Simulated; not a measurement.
# Mg2Mo2N4, r2SCAN: a self-consistent calculation at fixed positions

Program: an electronic-structure code (development build), plane waves with its own PAW datasets. The cell is strained, with displaced atoms. It was generated, and needn't be a real material.

## Input

Lengths are in Å, energies in eV and positions fractional. Keys for the starting density, mixing and convergence are left out.

```yaml
crystal:
  lattice:
    - [2.903109, -0.046838, -0.005771]
    - [-1.492113, 2.530284, 0.040749]
    - [-0.020916, 0.158466, 10.688179]
  atoms:
    - { symbol: Mg, position: [0.004173, 0.029528, 0.007102] }
    - { symbol: Mg, position: [0.969873, 0.952184, 0.484635] }
    - { symbol: Mo, position: [0.360379, 0.653522, 0.775365] }
    - { symbol: Mo, position: [0.65384, 0.270801, 0.239337] }
    - { symbol: "N", position: [0.291715, 0.688773, 0.125682] }
    - { symbol: "N", position: [0.666297, 0.406493, 0.646583] }
    - { symbol: "N", position: [0.316613, 0.645283, 0.366503] }
    - { symbol: "N", position: [0.70422, 0.395277, 0.873879] }
kpoints:
  mp_grid: { grid: [7, 7, 2], shift: [0.5, 0.0, 0.0] }
magnetization:
  spin_polarized: false
scf:
  occupations: { method: fermi_dirac }
  lower_state_search: "off"
hamiltonian:
  pseudopotentials: { kind: paw }
  xc: r2scan
basis:
  ecutwfc: 500
```

## Result

- Free energy: -15332.7233 eV per cell, -1916.5904 eV per atom (its zero depends on the PAW datasets)
- Energy extrapolated to zero smearing: -15332.7104 eV per cell
- Valence electrons: 68
- k-points at the start of the run: 50
- Spin: not polarised

Electrons near each atom are the smooth valence density's integral over a sphere (radii in Å: Mg 1.40, Mo 1.40, N 1.02). The spheres may overlap, only waves up to 11 Å⁻¹ are summed, and the values aren't ionic charges.

| Atom | Electrons |
|---|---|
| Mg 1 | 9.85 |
| Mg 2 | 9.54 |
| Mo 3 | 13.64 |
| Mo 4 | 13.41 |
| N 5 | 5.24 |
| N 6 | 4.93 |
| N 7 | 5.08 |
| N 8 | 5.34 |

Long-wave Fourier components of the smooth valence density, as the integral over the cell of the density times exp(-iG·r), in electrons:

| h k l | d, Å | Re | Im |
|---|---|---|---|
| 0 0 1 | 10.684 | 3.66 | -1.19 |
| 0 0 2 | 5.342 | -6.55 | 3.03 |
| 0 0 3 | 3.562 | -4.38 | -3.23 |
| 0 0 4 | 2.671 | 12.7 | 0.04 |
| 1 -1 0 | 2.547 | 1.63 | 0.83 |
| 0 1 0 | 2.505 | 0.72 | 1.38 |
| 1 -1 -1 | 2.488 | 0.64 | -2.02 |
| 1 0 0 | 2.477 | 1.37 | 1.18 |
| 1 -1 1 | 2.468 | -4.55 | 5.51 |
| 0 1 1 | 2.455 | -4.80 | -7.60 |
| 0 1 -1 | 2.423 | 4.44 | 2.23 |
| 1 0 1 | 2.419 | 1.62 | -3.15 |
| 1 0 -1 | 2.406 | -1.92 | 0.08 |
| 1 -1 -2 | 2.315 | 20.6 | -1.43 |

This state isn't known to be the ground state.
